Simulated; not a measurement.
# O8Zn2Ag4Ge2, PBE: a self-consistent calculation at fixed positions

Program: an electronic-structure code (development build), plane waves with its own PAW datasets. The cell is a slab in vacuum. It was generated, and needn't be a real material.

## Input

Lengths are in Å, energies in eV and positions fractional. Keys for the starting density, mixing and convergence are left out.

```yaml
crystal:
  lattice:
    - [5.55418, 0.0, 0.0]
    - [0.01529, 9.112131, 0.0]
    - [0.0, 0.0, 13.646432]
  atoms:
    - { symbol: O, position: [0.683091, 0.046271, 0.296874] }
    - { symbol: O, position: [0.131387, 0.538792, 0.267588] }
    - { symbol: Zn, position: [0.023198, 0.016247, 0.015127] }
    - { symbol: Zn, position: [0.519885, 0.568081, 0.045764] }
    - { symbol: O, position: [0.602963, 0.351781, 0.065774] }
    - { symbol: O, position: [0.08707, 0.944994, 0.142805] }
    - { symbol: O, position: [0.638699, 0.674823, 0.162024] }
    - { symbol: O, position: [0.1125, 0.276925, 0.256534] }
    - { symbol: Ag, position: [0.993559, 0.382238, 0.09182] }
    - { symbol: Ag, position: [0.486104, 0.919517, 0.128868] }
    - { symbol: Ge, position: [0.014151, 0.064425, 0.244555] }
    - { symbol: Ge, position: [0.527685, 0.602797, 0.303807] }
    - { symbol: O, position: [0.681776, 0.412753, 0.307525] }
    - { symbol: O, position: [0.160991, 0.622044, 0.055695] }
    - { symbol: Ag, position: [0.035513, 0.720707, 0.179503] }
    - { symbol: Ag, position: [0.501746, 0.221404, 0.218124] }
kpoints:
  mp_grid: { grid: [3, 2, 1], shift: [0.0, 0.5, 0.0] }
magnetization:
  spin_polarized: false
scf:
  occupations: { method: fermi_dirac }
  lower_state_search: "off"
hamiltonian:
  pseudopotentials: { kind: paw }
  xc: pbe
basis:
  ecutwfc: 420
```

## Result

- Free energy: -50109.1460 eV per cell, -3131.8216 eV per atom (its zero depends on the PAW datasets)
- Energy extrapolated to zero smearing: -50108.9037 eV per cell
- Valence electrons: 176
- k-points at the start of the run: 3
- Spin: not polarised

Electrons near each atom are the smooth valence density's integral over a sphere (radii in Å: O 0.95, Zn 1.40, Ag 1.40, Ge 1.40). The spheres may overlap, only waves up to 11 Å⁻¹ are summed, and the values aren't ionic charges.

| Atom | Electrons |
|---|---|
| O 1 | 5.44 |
| O 2 | 5.32 |
| Zn 3 | 11.11 |
| Zn 4 | 11.28 |
| O 5 | 5.42 |
| O 6 | 5.71 |
| O 7 | 5.55 |
| O 8 | 5.38 |
| Ag 9 | 17.78 |
| Ag 10 | 17.86 |
| Ge 11 | 13.23 |
| Ge 12 | 12.67 |
| O 13 | 5.40 |
| O 14 | 5.48 |
| Ag 15 | 18.14 |
| Ag 16 | 17.90 |

Long-wave Fourier components of the smooth valence density, as its integral over the cell times exp(-iG·r), in electrons:

| h k l | d, Å | Re | Im |
|---|---|---|---|
| 0 0 1 | 13.646 | 71.8 | -127 |
| 0 1 0 | 9.112 | -6.19 | 0.11 |
| 0 1 1 | 7.578 | -1.78 | 7.79 |
| 0 1 -1 | 7.578 | 1.29 | 3.30 |
| 0 0 2 | 6.823 | -39.1 | -64.1 |
| 1 0 0 | 5.554 | 2.71 | -0.86 |
| 0 1 2 | 5.462 | 2.10 | 1.38 |
| 0 1 -2 | 5.462 | -17.6 | 11.1 |
| 1 0 1 | 5.144 | 11.7 | -4.20 |
| 1 0 -1 | 5.144 | 10.8 | -8.89 |
| 1 1 0 | 4.746 | 16.4 | -5.76 |
| 1 -1 0 | 4.739 | 2.14 | -2.73 |
| 0 2 0 | 4.556 | 13.9 | -11.0 |
| 0 0 3 | 4.549 | -8.18 | 1.44 |

This state isn't known to be the ground state.
